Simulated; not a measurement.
# NaPb3, r2SCAN: a self-consistent calculation at fixed positions

Program: an electronic-structure code (development build), plane waves with its own PAW datasets. The cell is strained, with displaced atoms. It was generated, and needn't be a real material.

## Input

Lengths are in Å, energies in eV and positions fractional. Keys for the starting density, mixing and convergence are left out.

```yaml
crystal:
  lattice:
    - [4.70752, -0.169591, 0.117474]
    - [-0.169591, 4.786399, 0.081669]
    - [0.117474, 0.081669, 4.842262]
  atoms:
    - { symbol: Na, position: [0.991343, 0.016492, 0.054293] }
    - { symbol: Pb, position: [0.018773, 0.493582, 0.507456] }
    - { symbol: Pb, position: [0.498015, 0.031947, 0.508034] }
    - { symbol: Pb, position: [0.575747, 0.474032, 0.005075] }
kpoints:
  mp_grid: { grid: [4, 4, 4], shift: [0.0, 0.5, 0.0] }
magnetization:
  spin_polarized: false
scf:
  occupations: { method: fermi_dirac, width: 0.0182 }
  lower_state_search: "off"
hamiltonian:
  pseudopotentials: { kind: paw }
  xc: r2scan
basis:
  ecutwfc: 500
```

## Result

- Free energy: -37251.4920 eV per cell, -9312.8730 eV per atom (its zero depends on the PAW datasets)
- Energy extrapolated to zero smearing: -37251.4906 eV per cell
- Valence electrons: 51
- k-points at the start of the run: 32
- Spin: not polarised

Electrons near each atom are the smooth valence density's integral over a sphere (radii in Å: Na 1.40, Pb 1.40). The spheres may overlap, only waves up to 11 Å⁻¹ are summed, and the values aren't ionic charges.

| Atom | Electrons |
|---|---|
| Na 1 | 8.32 |
| Pb 2 | 12.06 |
| Pb 3 | 12.05 |
| Pb 4 | 12.06 |

Long-wave Fourier components of the smooth valence density, as the integral over the cell of the density times exp(-iG·r), in electrons:

| h k l | d, Å | Re | Im |
|---|---|---|---|
| 0 0 1 | 4.835 | -3.43 | -1.90 |
| 0 1 0 | 4.775 | -3.04 | -5.08 |
| 1 0 0 | 4.694 | -1.81 | 3.88 |
| 1 -1 0 | 3.476 | -3.08 | -4.47 |
| 0 1 1 | 3.462 | -1.93 | -2.06 |
| 1 0 1 | 3.457 | -0.69 | 3.27 |
| 0 1 -1 | 3.337 | -1.39 | 1.97 |
| 1 0 -1 | 3.285 | -1.11 | 7.28 |
| 1 1 0 | 3.232 | -1.50 | -0.67 |
| 1 -1 1 | 2.837 | 25.7 | -5.84 |
| 1 -1 -1 | 2.808 | 25.0 | 0.16 |
| 1 1 1 | 2.765 | 25.7 | -7.21 |
| 1 1 -1 | 2.616 | 24.8 | -1.04 |
| 0 0 2 | 2.418 | 21.8 | -5.27 |

This state isn't known to be the ground state.
